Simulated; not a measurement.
# Ni2Re2As2O10, PBEsol: a self-consistent calculation at fixed positions

Program: an electronic-structure code (development build), plane waves with its own PAW datasets. The cell is a known structure type with other elements put in, at an estimated volume. It was generated, and needn't be a real material.

## Input

Lengths are in Å, energies in eV and positions fractional. Keys for the starting density, mixing and convergence are left out.

```yaml
crystal:
  lattice:
    - [6.30685, 0.0, 0.0]
    - [-2.315938, 5.983864, 0.0]
    - [-0.463597, -1.776172, 4.562594]
  atoms:
    - { symbol: Ni, position: [0.3634, 0.7345, 0.8307] }
    - { symbol: Ni, position: [0.6366, 0.2655, 0.1693] }
    - { symbol: Re, position: [0.23608, 0.96812, 0.40945] }
    - { symbol: Re, position: [0.76392, 0.03188, 0.59055] }
    - { symbol: As, position: [0.1864, 0.3875, 0.1578] }
    - { symbol: As, position: [0.8136, 0.6125, 0.8422] }
    - { symbol: O, position: [0.501, 0.05, 0.77] }
    - { symbol: O, position: [0.499, 0.95, 0.23] }
    - { symbol: O, position: [0.228, 0.628, 0.416] }
    - { symbol: O, position: [0.772, 0.372, 0.584] }
    - { symbol: O, position: [0.235, 0.423, 0.864] }
    - { symbol: O, position: [0.765, 0.577, 0.136] }
    - { symbol: O, position: [0.917, 0.202, 0.084] }
    - { symbol: O, position: [0.083, 0.798, 0.916] }
    - { symbol: O, position: [0.347, 0.275, 0.268] }
    - { symbol: O, position: [0.653, 0.725, 0.732] }
kpoints:
  mp_grid: { grid: [3, 3, 4], shift: [0.5, 0.5, 0.0] }
magnetization:
  spin_polarized: false
scf:
  occupations: { method: gaussian, width: 0.068 }
  lower_state_search: "off"
hamiltonian:
  pseudopotentials: { kind: paw }
  xc: pbesol
basis:
  ecutwfc: 420
```

## Result

- Free energy: -48300.1524 eV per cell, -3018.7595 eV per atom (its zero depends on the PAW datasets)
- Energy extrapolated to zero smearing: -48300.1372 eV per cell
- Valence electrons: 156
- k-points at the start of the run: 19
- Spin: not polarised

Electrons near each atom are the smooth valence density's integral over a sphere (radii in Å: Ni 1.38, Re 1.40, As 1.40, O 0.95). The spheres may overlap, only waves up to 11 Å⁻¹ are summed, and the values aren't ionic charges.

| Atom | Electrons |
|---|---|
| Ni 1 | 18.41 |
| Ni 2 | 18.41 |
| Re 3 | 13.51 |
| Re 4 | 13.51 |
| As 5 | 18.56 |
| As 6 | 18.56 |
| O 7 | 5.71 |
| O 8 | 5.71 |
| O 9 | 5.95 |
| O 10 | 5.95 |
| O 11 | 5.91 |
| O 12 | 5.91 |
| O 13 | 5.87 |
| O 14 | 5.87 |
| O 15 | 5.94 |
| O 16 | 5.94 |

Long-wave Fourier components of the smooth valence density, as its integral over the cell times exp(-iG·r), in electrons:

| h k l | d, Å | Re | Im |
|---|---|---|---|
| 1 0 0 | 5.725 | -14.3 | 0.00 |
| 0 1 0 | 5.576 | -4.21 | 0.00 |
| 1 -1 0 | 5.202 | -24.7 | 0.00 |
| 0 0 1 | 4.563 | 16.6 | 0.00 |
| 0 1 -1 | 4.399 | 16.9 | 0.00 |
| 1 0 -1 | 4.049 | 12.2 | 0.00 |
| 1 -1 1 | 3.676 | -11.0 | 0.00 |
| 1 1 0 | 3.364 | 1.45 | 0.00 |
| 1 1 -1 | 3.326 | -17.0 | 0.00 |
| 1 -1 -1 | 3.228 | 11.9 | 0.00 |
| 1 0 1 | 3.226 | -9.47 | 0.00 |
| 2 -1 0 | 3.120 | 38.2 | 0.00 |
| 1 -2 0 | 3.047 | -12.0 | 0.00 |
| 0 1 1 | 3.033 | -55.9 | 0.00 |

This state isn't known to be the ground state.
